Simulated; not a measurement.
# S4Cr2Cu2, r2SCAN +U: a self-consistent calculation at fixed positions

Program: an electronic-structure code (development build), plane waves with its own PAW datasets. The cell matches entry 1537383 of the Crystallography Open Database, at 0.988 times its volume per atom.

## Input

Lengths are in Å, energies in eV and positions fractional. Keys for the starting density, mixing and convergence are left out.

```yaml
crystal:
  lattice:
    - [1.73924283, -1.00415872, 12.5313143]
    - [-1.73924283, 1.00414876, 6.26565715]
    - [1.73924283, 3.01245624, 0.0]
  atoms:
    - { symbol: S, position: [0.26, 0.26, 0.0] }
    - { symbol: S, position: [0.76, 0.26, 0.5] }
    - { symbol: Cr, position: [0.36, 0.86, 0.5], spin: 3.0 }
    - { symbol: Cr, position: [0.86, 0.86, 0.0], spin: -3.0 }
    - { symbol: S, position: [0.13, 0.13, 0.0] }
    - { symbol: S, position: [0.63, 0.13, 0.5] }
    - { symbol: Cu, position: [0.0, 0.0, 0.0], spin: 1.0 }
    - { symbol: Cu, position: [0.5, 0.0, 0.5], spin: -1.0 }
kpoints:
  mp_grid: { grid: [3, 6, 5], shift: [0.5, 0.0, 0.0] }
magnetization:
  spin_polarized: true
scf:
  occupations: { method: fermi_dirac }
hamiltonian:
  pseudopotentials: { kind: paw }
  xc: r2scan
  hubbard:
    projectors: all-electron-ortho-atomic
    sites:
      - { species: Cr, l: d, u_eff: 5.71 }
      - { species: Cu, l: d, u_eff: 4.76 }
basis:
  ecutwfc: 500
```

## Result

- Free energy: -23646.4330 eV per cell, -2955.8041 eV per atom (its zero depends on the PAW datasets)
- Energy extrapolated to zero smearing: -23646.4205 eV per cell
- Valence electrons: 90
- k-points at the start of the run: 30
- Spin: collinear
- Total spin moment of the cell: about 0.0 μB

Electrons near each atom are the smooth valence density's integral over a sphere (radii in Å: S 1.32, Cr 1.40, Cu 1.40). The spheres may overlap, only waves up to 11 Å⁻¹ are summed, and the values aren't ionic charges. The spin moments are the program's own, from other spheres that don't overlap.

| Atom | Electrons | Spin moment, μB |
|---|---|---|
| S 1 | 5.69 | -0.07 |
| S 2 | 5.69 | 0.07 |
| Cr 3 | 13.73 | 3.24 |
| Cr 4 | 13.73 | -3.24 |
| S 5 | 5.58 | -0.12 |
| S 6 | 5.58 | 0.12 |
| Cu 7 | 18.46 | -0.02 |
| Cu 8 | 18.46 | 0.02 |

Long-wave Fourier components of the smooth valence density, as its integral over the cell times exp(-iG·r), in electrons:

| h k l | d, Å | Re | Im |
|---|---|---|---|
| 2 1 0 | 6.266 | 7.69 | 15.4 |
| 4 2 0 | 3.133 | 35.9 | -8.58 |
| 0 1 0 | 2.974 | 44.2 | 5.46 |
| 1 0 1 | 2.974 | 44.3 | 5.45 |
| 1 0 -1 | 2.974 | 44.3 | 5.45 |
| 2 0 0 | 2.869 | 20.1 | 13.7 |
| 1 1 -1 | 2.869 | 20.1 | 13.7 |
| 1 1 1 | 2.869 | 20.1 | 13.7 |
| 3 1 -1 | 2.536 | 11.3 | -6.53 |
| 3 1 1 | 2.536 | 11.3 | -6.53 |
| 2 2 0 | 2.536 | 11.3 | -6.53 |
| 4 1 0 | 2.351 | 18.2 | -15.3 |
| 3 2 -1 | 2.351 | 18.3 | -15.3 |
| 3 2 1 | 2.351 | 18.3 | -15.3 |

This state isn't known to be the ground state.
